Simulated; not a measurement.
# Yb2Cs2Se6Zn2, LDA: a self-consistent calculation at fixed positions

Program: an electronic-structure code (development build), plane waves with its own PAW datasets. The cell is strained, with displaced atoms. It was generated, and needn't be a real material.

## Input

Lengths are in Å, energies in eV and positions fractional. Keys for the starting density, mixing and convergence are left out.

```yaml
crystal:
  lattice:
    - [4.012778, -0.080273, 0.019378]
    - [2.161484, -7.740247, 0.037724]
    - [-0.05126, 0.038384, -10.462458]
  atoms:
    - { symbol: Yb, position: [0.989225, 0.984001, 0.014482] }
    - { symbol: Yb, position: [0.955936, 0.995335, 0.509757] }
    - { symbol: Cs, position: [0.753188, 0.516138, 0.760039] }
    - { symbol: Cs, position: [0.255566, 0.490091, 0.253246] }
    - { symbol: Se, position: [0.388056, 0.223422, 0.93472] }
    - { symbol: Se, position: [0.683387, 0.765436, 0.440048] }
    - { symbol: Se, position: [0.595461, 0.792098, 0.053937] }
    - { symbol: Se, position: [0.369741, 0.237195, 0.538668] }
    - { symbol: Se, position: [0.064278, 0.8987, 0.752783] }
    - { symbol: Se, position: [0.933949, 0.114035, 0.259758] }
    - { symbol: Zn, position: [0.506153, 0.056518, 0.74581] }
    - { symbol: Zn, position: [0.567411, 0.910397, 0.252358] }
kpoints:
  mp_grid: { grid: [5, 3, 2], shift: [0.5, 0.5, 0.5] }
magnetization:
  spin_polarized: false
scf:
  occupations: { method: gaussian, width: 0.1453 }
  lower_state_search: "off"
hamiltonian:
  pseudopotentials: { kind: paw }
  xc: lda
basis:
  ecutwfc: 420
```

## Result

- Free energy: -76936.9809 eV per cell, -6411.4151 eV per atom (its zero depends on the PAW datasets)
- Energy extrapolated to zero smearing: -76936.9063 eV per cell
- Valence electrons: 186
- k-points at the start of the run: 15
- Spin: not polarised

Electrons near each atom are the smooth valence density's integral over a sphere (radii in Å: Yb 1.40, Cs 1.40, Se 1.40, Zn 1.40). The spheres may overlap, only waves up to 11 Å⁻¹ are summed, and the values aren't ionic charges.

| Atom | Electrons |
|---|---|
| Yb 1 | 22.30 |
| Yb 2 | 22.29 |
| Cs 3 | 6.69 |
| Cs 4 | 6.69 |
| Se 5 | 15.08 |
| Se 6 | 15.22 |
| Se 7 | 15.33 |
| Se 8 | 15.06 |
| Se 9 | 15.29 |
| Se 10 | 15.13 |
| Zn 11 | 11.63 |
| Zn 12 | 11.64 |

Long-wave Fourier components of the smooth valence density, as its integral over the cell times exp(-iG·r), in electrons:

| h k l | d, Å | Re | Im |
|---|---|---|---|
| 0 0 1 | 10.462 | -1.51 | -1.63 |
| 0 1 0 | 7.695 | 82.1 | 3.91 |
| 0 1 -1 | 6.220 | -7.63 | 2.40 |
| 0 1 1 | 6.178 | 11.7 | 3.56 |
| 0 0 2 | 5.231 | 23.3 | 1.18 |
| 0 1 -2 | 4.340 | 13.4 | 5.80 |
| 0 1 2 | 4.312 | 19.7 | -5.35 |
| 1 1 0 | 3.919 | 0.65 | 14.2 |
| 0 2 0 | 3.848 | 14.7 | 9.01 |
| 1 0 0 | 3.843 | 7.74 | 12.0 |
| 1 1 -1 | 3.683 | 15.2 | -7.95 |
| 1 1 1 | 3.657 | -9.01 | -5.42 |
| 0 2 -1 | 3.619 | 4.63 | 0.58 |
| 1 0 -1 | 3.616 | -21.2 | -4.72 |

This state isn't known to be the ground state.
